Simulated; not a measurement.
# Fe8H8P8Co, a composed functional: a self-consistent calculation at fixed positions

Program: an electronic-structure code (development build), plane waves with its own PAW datasets. The cell is a crystal's, with a point defect. It was generated, and needn't be a real material.

## Input

Lengths are in Å, energies in eV and positions fractional. Keys for the starting density, mixing and convergence are left out.

```yaml
crystal:
  lattice:
    - [5.765527, 3.521446, -0.000216]
    - [-5.770008, 3.528769, -0.000406]
    - [0.000108, -0.00058, 6.566582]
  atoms:
    - { symbol: Fe, position: [0.191721, 0.04986, 0.55868] }
    - { symbol: Fe, position: [0.698604, 0.544487, 0.566959] }
    - { symbol: Fe, position: [0.550794, 0.200929, 0.060674] }
    - { symbol: Fe, position: [0.049762, 0.698687, 0.069486] }
    - { symbol: Fe, position: [0.947746, 0.303258, 0.936198] }
    - { symbol: Fe, position: [0.443991, 0.800032, 0.93187] }
    - { symbol: Fe, position: [0.303881, 0.448287, 0.431774] }
    - { symbol: Fe, position: [0.797064, 0.946317, 0.439532] }
    - { symbol: H, position: [0.14188, 0.110384, 0.170175] }
    - { symbol: H, position: [0.635126, 0.609411, 0.170919] }
    - { symbol: H, position: [0.611297, 0.138852, 0.673594] }
    - { symbol: H, position: [0.110326, 0.631719, 0.673101] }
    - { symbol: H, position: [0.891166, 0.3675, 0.327559] }
    - { symbol: H, position: [0.38681, 0.856894, 0.327433] }
    - { symbol: H, position: [0.353964, 0.389391, 0.829018] }
    - { symbol: H, position: [0.86019, 0.88853, 0.833677] }
    - { symbol: P, position: [0.008691, 0.238135, 0.626129] }
    - { symbol: P, position: [0.504394, 0.741656, 0.63076] }
    - { symbol: P, position: [0.741316, 0.004262, 0.120089] }
    - { symbol: P, position: [0.238981, 0.505441, 0.124851] }
    - { symbol: P, position: [0.759512, 0.491271, 0.872164] }
    - { symbol: P, position: [0.256474, 0.98571, 0.878989] }
    - { symbol: P, position: [0.488042, 0.261741, 0.383274] }
    - { symbol: P, position: [0.992203, 0.756666, 0.373255] }
    - { symbol: Co, position: [0.221308, 0.728593, 0.530951] }
kpoints:
  mp_grid: { grid: [3, 3, 3], shift: [0.5, 0.5, 0.0] }
magnetization:
  spin_polarized: false
scf:
  occupations: { method: fermi_dirac }
  lower_state_search: "off"
hamiltonian:
  pseudopotentials: { kind: paw }
  xc: { exchange: r2scan, correlation: pbesol }
total_charge: -2
basis:
  ecutwfc: 500
```

## Result

- Free energy: -47235.4416 eV per cell, -1889.4177 eV per atom (its zero depends on the PAW datasets)
- Energy extrapolated to zero smearing: -47235.1043 eV per cell
- Valence electrons: 195
- k-points at the start of the run: 14
- Spin: not polarised

Electrons near each atom are the smooth valence density's integral over a sphere (radii in Å: Fe 1.40, H 0.66, P 1.39, Co 1.39). The spheres may overlap, only waves up to 11 Å⁻¹ are summed, and the values aren't ionic charges.

| Atom | Electrons |
|---|---|
| Fe 1 | 16.63 |
| Fe 2 | 16.44 |
| Fe 3 | 16.32 |
| Fe 4 | 16.49 |
| Fe 5 | 16.45 |
| Fe 6 | 16.52 |
| Fe 7 | 16.61 |
| Fe 8 | 16.35 |
| H 9 | 0.48 |
| H 10 | 0.48 |
| H 11 | 0.49 |
| H 12 | 1.02 |
| H 13 | 0.49 |
| H 14 | 0.60 |
| H 15 | 0.49 |
| H 16 | 0.49 |
| P 17 | 5.13 |
| P 18 | 5.67 |
| P 19 | 5.03 |
| P 20 | 5.14 |
| P 21 | 5.17 |
| P 22 | 5.12 |
| P 23 | 5.19 |
| P 24 | 5.81 |
| Co 25 | 18.43 |

Long-wave Fourier components of the smooth valence density, as its integral over the cell times exp(-iG·r), in electrons:

| h k l | d, Å | Re | Im |
|---|---|---|---|
| 0 0 1 | 6.567 | -15.7 | 3.29 |
| 0 1 0 | 6.019 | -2.91 | 15.5 |
| 1 0 0 | 6.012 | 3.12 | -15.5 |
| 1 -1 0 | 5.768 | -15.7 | -1.31 |
| 0 1 -1 | 4.437 | 4.11 | -14.1 |
| 0 1 1 | 4.437 | -1.16 | -14.3 |
| 1 0 -1 | 4.435 | -4.16 | 14.2 |
| 1 0 1 | 4.434 | -1.16 | 13.8 |
| 1 -1 1 | 4.334 | -44.8 | -3.09 |
| 1 -1 -1 | 4.333 | -43.9 | 4.19 |
| 1 1 0 | 3.525 | 14.2 | 4.30 |
| 1 -2 0 | 3.377 | 2.30 | 15.1 |
| 2 -1 0 | 3.374 | -2.39 | 12.0 |
| 0 0 2 | 3.283 | 75.9 | -4.48 |

This state isn't known to be the ground state.
